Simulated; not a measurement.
# Pb2NdCo2, r2SCAN: a self-consistent calculation at fixed positions

Program: an electronic-structure code (development build), plane waves with its own PAW datasets. The cell is a crystal's, with a point defect. It was generated, and needn't be a real material.

## Input

Lengths are in Å, energies in eV and positions fractional. Keys for the starting density, mixing and convergence are left out.

```yaml
crystal:
  lattice:
    - [0.006007, 4.685838, 0.006514]
    - [4.673315, 0.006007, 0.049434]
    - [2.283129, 2.338473, -5.240363]
  atoms:
    - { symbol: Pb, position: [0.319137, 0.446118, 0.236105] }
    - { symbol: Pb, position: [0.643338, 0.655965, 0.710497] }
    - { symbol: Nd, position: [0.939476, 0.907145, 0.061089] }
    - { symbol: Co, position: [0.689195, 0.174545, 0.516313] }
    - { symbol: Co, position: [0.268473, 0.72082, 0.547245] }
kpoints:
  mp_grid: { grid: [4, 4, 4], shift: [0.5, 0.0, 0.5] }
magnetization:
  spin_polarized: false
scf:
  occupations: { method: fermi_dirac, width: 0.13 }
  lower_state_search: standard
hamiltonian:
  pseudopotentials: { kind: paw }
  xc: r2scan
basis:
  ecutwfc: 500
```

## Result

- Free energy: -41444.4201 eV per cell, -8288.8840 eV per atom (its zero depends on the PAW datasets)
- Energy extrapolated to zero smearing: -41444.0278 eV per cell
- Valence electrons: 76
- k-points at the start of the run: 32
- Spin: not polarised

Electrons near each atom are the smooth valence density's integral over a sphere (radii in Å: Pb 1.40, Nd 1.40, Co 1.39). The spheres may overlap, only waves up to 11 Å⁻¹ are summed, and the values aren't ionic charges.

| Atom | Electrons |
|---|---|
| Pb 1 | 12.25 |
| Pb 2 | 12.48 |
| Nd 3 | 11.46 |
| Co 4 | 16.61 |
| Co 5 | 16.62 |

Long-wave Fourier components of the smooth valence density, as its integral over the cell times exp(-iG·r), in electrons:

| h k l | d, Å | Re | Im |
|---|---|---|---|
| 0 0 1 | 5.267 | -22.0 | 1.79 |
| 0 1 0 | 4.305 | -3.41 | 11.5 |
| 1 0 0 | 4.286 | -9.05 | 1.23 |
| 1 0 1 | 4.277 | 3.59 | -5.25 |
| 0 1 1 | 4.238 | -8.80 | 2.60 |
| 1 1 1 | 3.313 | 0.02 | -2.61 |
| 1 -1 0 | 3.304 | -4.78 | 10.3 |
| 0 1 -1 | 2.836 | 10.7 | -0.05 |
| 1 1 0 | 2.826 | 22.2 | 15.3 |
| 1 -1 1 | 2.816 | 30.2 | -10.4 |
| 1 0 -1 | 2.814 | 20.3 | 4.73 |
| 1 0 2 | 2.806 | 3.55 | 4.47 |
| 1 1 2 | 2.783 | 25.2 | 2.33 |
| 1 -1 -1 | 2.783 | 24.3 | -0.55 |

This state isn't known to be the ground state.
